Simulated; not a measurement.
# Tl3Pd3Gd3, PBE: a self-consistent calculation at fixed positions

Program: an electronic-structure code (development build), plane waves with its own PAW datasets. The cell matches entry 1523616 of the Crystallography Open Database, at 1.009 times its volume per atom.

## Input

Lengths are in Å, energies in eV and positions fractional. Keys for the starting density, mixing and convergence are left out.

```yaml
crystal:
  lattice:
    - [7.78843806, 0.0, 0.0]
    - [-3.89421903, 6.74498192, 0.0]
    - [0.0, 0.0, 3.81799944]
  atoms:
    - { symbol: Tl, position: [0.245, 0.0, 0.0] }
    - { symbol: Tl, position: [0.755, 0.755, 0.0] }
    - { symbol: Tl, position: [0.0, 0.245, 0.0] }
    - { symbol: Pd, position: [0.0, 0.0, 0.5], spin: 1.0 }
    - { symbol: Pd, position: [0.3333, 0.6667, 0.0], spin: 1.0 }
    - { symbol: Pd, position: [0.6667, 0.3333, 0.0], spin: 1.0 }
    - { symbol: Gd, position: [0.585, 0.0, 0.5], spin: 7.0 }
    - { symbol: Gd, position: [0.415, 0.415, 0.5], spin: 7.0 }
    - { symbol: Gd, position: [0.0, 0.585, 0.5], spin: 7.0 }
kpoints:
  mp_grid: { grid: [3, 3, 5], shift: [0.0, 0.0, 0.0] }
magnetization:
  spin_polarized: true
scf:
  occupations: { method: methfessel_paxton, width: 0.0424 }
hamiltonian:
  pseudopotentials: { kind: paw }
  xc: pbe
basis:
  ecutwfc: 420
```

## Result

- Free energy: -83253.0981 eV per cell, -9250.3442 eV per atom (its zero depends on the PAW datasets)
- Energy extrapolated to zero smearing: -83253.0977 eV per cell
- Valence electrons: 147
- k-points at the start of the run: 12
- Spin: collinear
- Total spin moment of the cell: about 22.3 μB

Electrons near each atom are the smooth valence density's integral over a sphere (radii in Å: Tl 1.40, Pd 1.40, Gd 1.40). The spheres may overlap, only waves up to 11 Å⁻¹ are summed, and the values aren't ionic charges. The spin moments are the program's own, from other spheres that don't overlap.

| Atom | Electrons | Spin moment, μB |
|---|---|---|
| Tl 1 | 11.47 | 0.02 |
| Tl 2 | 11.47 | 0.02 |
| Tl 3 | 11.47 | 0.02 |
| Pd 4 | 17.51 | 0.06 |
| Pd 5 | 17.32 | 0.04 |
| Pd 6 | 17.32 | 0.04 |
| Gd 7 | 15.70 | 7.03 |
| Gd 8 | 15.70 | 7.03 |
| Gd 9 | 15.70 | 7.03 |

Long-wave Fourier components of the smooth valence density, as its integral over the cell times exp(-iG·r), in electrons:

| h k l | d, Å | Re | Im |
|---|---|---|---|
| 1 -1 0 | 6.745 | 0.62 | 0.00 |
| 0 1 0 | 6.745 | 0.64 | 0.00 |
| 1 0 0 | 6.745 | 0.64 | 0.00 |
| 1 -2 0 | 3.894 | 17.7 | 6.82 |
| 2 -1 0 | 3.894 | 17.7 | -6.82 |
| 1 1 0 | 3.894 | 17.7 | 6.82 |
| 0 0 1 | 3.818 | 2.34 | 0.00 |
| 2 -2 0 | 3.373 | 14.6 | 0.00 |
| 0 2 0 | 3.373 | 14.6 | 0.00 |
| 2 0 0 | 3.373 | 14.6 | 0.00 |
| 1 -1 1 | 3.323 | -8.96 | 0.00 |
| 1 -1 -1 | 3.323 | -8.96 | 0.00 |
| 0 1 1 | 3.323 | -8.95 | 0.00 |
| 0 1 -1 | 3.323 | -8.95 | 0.00 |

This state isn't known to be the ground state.
